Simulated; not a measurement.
# Pb2Yb2, PBE: a self-consistent calculation at fixed positions

Program: an electronic-structure code (development build), plane waves with its own PAW datasets. The cell is disordered. It was generated, and needn't be a real material.

## Input

Lengths are in Å, energies in eV and positions fractional. Keys for the starting density, mixing and convergence are left out.

```yaml
crystal:
  lattice:
    - [4.817047, 0.247674, -0.521034]
    - [0.11404, 5.336303, 0.26462]
    - [1.035343, 1.281571, 4.807933]
  atoms:
    - { symbol: Pb, position: [0.345729, 0.461281, 0.988491] }
    - { symbol: Pb, position: [0.179237, 0.868824, 0.516881] }
    - { symbol: Yb, position: [0.813614, 0.805988, 0.087798] }
    - { symbol: Yb, position: [0.642833, 0.235993, 0.522425] }
kpoints:
  mp_grid: { grid: [4, 4, 4], shift: [0.0, 0.0, 0.0] }
magnetization:
  spin_polarized: false
scf:
  occupations: { method: gaussian, width: 0.152 }
  lower_state_search: "off"
hamiltonian:
  pseudopotentials: { kind: paw }
  xc: pbe
basis:
  ecutwfc: 420
```

## Result

- Free energy: -51402.9071 eV per cell, -12850.7268 eV per atom (its zero depends on the PAW datasets)
- Energy extrapolated to zero smearing: -51402.8819 eV per cell
- Valence electrons: 76
- k-points at the start of the run: 36
- Spin: not polarised

Electrons near each atom are the smooth valence density's integral over a sphere (radii in Å: Pb 1.40, Yb 1.40). The spheres may overlap, only waves up to 11 Å⁻¹ are summed, and the values aren't ionic charges.

| Atom | Electrons |
|---|---|
| Pb 1 | 12.16 |
| Pb 2 | 12.19 |
| Yb 3 | 22.07 |
| Yb 4 | 22.08 |

Long-wave Fourier components of the smooth valence density, as its integral over the cell times exp(-iG·r), in electrons:

| h k l | d, Å | Re | Im |
|---|---|---|---|
| 0 1 0 | 5.090 | 5.65 | 4.27 |
| 0 0 1 | 4.820 | -2.77 | -5.84 |
| 1 0 0 | 4.817 | -6.18 | 15.8 |
| 0 1 1 | 4.176 | -0.80 | 21.5 |
| 1 0 1 | 3.588 | 16.4 | -4.30 |
| 1 1 0 | 3.560 | 11.3 | 30.3 |
| 1 -1 0 | 3.440 | 6.18 | -12.9 |
| 1 1 1 | 3.348 | -24.1 | 17.9 |
| 1 0 -1 | 3.252 | 0.63 | 5.71 |
| 0 1 -1 | 3.072 | -19.4 | 25.0 |
| 1 -1 -1 | 2.992 | 34.5 | 30.4 |
| 1 -1 1 | 2.641 | 33.7 | 8.21 |
| 0 2 1 | 2.592 | 15.5 | 11.8 |
| 0 2 0 | 2.545 | -20.9 | 16.1 |

This state isn't known to be the ground state.
